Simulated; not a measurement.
# Br2O4H4Nd2, r2SCAN: a self-consistent calculation at fixed positions

Program: an electronic-structure code (development build), plane waves with its own PAW datasets. The cell is a known structure type with other elements put in, at an estimated volume. It was generated, and needn't be a real material.

## Input

Lengths are in Å, energies in eV and positions fractional. Keys for the starting density, mixing and convergence are left out.

```yaml
crystal:
  lattice:
    - [6.361417, 0.0, 0.0]
    - [0.0, 3.96859, 0.0]
    - [-2.749027, 0.0, 6.420147]
  atoms:
    - { symbol: Br, position: [0.2446, 0.75, 0.4419] }
    - { symbol: Br, position: [0.7554, 0.25, 0.5581] }
    - { symbol: O, position: [0.5653, 0.75, 0.1642] }
    - { symbol: O, position: [0.4347, 0.25, 0.8358] }
    - { symbol: H, position: [0.698, 0.75, 0.294] }
    - { symbol: H, position: [0.302, 0.25, 0.706] }
    - { symbol: Nd, position: [0.3102, 0.25, 0.1344] }
    - { symbol: Nd, position: [0.6898, 0.75, 0.8656] }
    - { symbol: O, position: [0.1044, 0.75, 0.916] }
    - { symbol: O, position: [0.8956, 0.25, 0.084] }
    - { symbol: H, position: [0.126, 0.75, 0.772] }
    - { symbol: H, position: [0.874, 0.25, 0.228] }
kpoints:
  mp_grid: { grid: [3, 5, 3], shift: [0.0, 0.5, 0.5] }
magnetization:
  spin_polarized: false
scf:
  occupations: { method: fermi_dirac, width: 0.0683 }
  lower_state_search: standard
hamiltonian:
  pseudopotentials: { kind: paw }
  xc: r2scan
basis:
  ecutwfc: 500
```

## Result

- Free energy: -22622.7603 eV per cell, -1885.2300 eV per atom (its zero depends on the PAW datasets)
- Energy extrapolated to zero smearing: -22622.4891 eV per cell
- Valence electrons: 70
- k-points at the start of the run: 15
- Spin: not polarised

Electrons near each atom are the smooth valence density's integral over a sphere (radii in Å: Br 1.40, O 0.95, H 0.66, Nd 1.40). The spheres may overlap, only waves up to 11 Å⁻¹ are summed, and the values aren't ionic charges.

| Atom | Electrons |
|---|---|
| Br 1 | 6.17 |
| Br 2 | 6.17 |
| O 3 | 5.87 |
| O 4 | 5.87 |
| H 5 | 1.06 |
| H 6 | 1.06 |
| Nd 7 | 11.34 |
| Nd 8 | 11.34 |
| O 9 | 5.78 |
| O 10 | 5.78 |
| H 11 | 0.83 |
| H 12 | 0.83 |

Long-wave Fourier components of the smooth valence density, as its integral over the cell times exp(-iG·r), in electrons:

| h k l | d, Å | Re | Im |
|---|---|---|---|
| 0 0 1 | 6.420 | 19.8 | 0.00 |
| 1 0 0 | 5.848 | -8.53 | 0.00 |
| 1 0 -1 | 5.544 | 6.04 | 0.00 |
| 1 0 1 | 3.664 | -7.35 | 0.00 |
| 1 0 -2 | 3.443 | 9.25 | 0.00 |
| 0 1 1 | 3.376 | -5.13 | 0.00 |
| 0 1 -1 | 3.376 | 5.13 | 0.00 |
| 1 1 0 | 3.284 | -4.93 | 0.00 |
| 1 -1 0 | 3.284 | 4.93 | 0.00 |
| 1 1 -1 | 3.227 | -3.03 | 0.00 |
| 1 -1 -1 | 3.227 | 3.03 | 0.00 |
| 0 0 2 | 3.210 | 1.46 | 0.00 |
| 2 0 -1 | 3.174 | -1.22 | 0.00 |
| 2 0 0 | 2.924 | -6.99 | 0.00 |

This state isn't known to be the ground state.
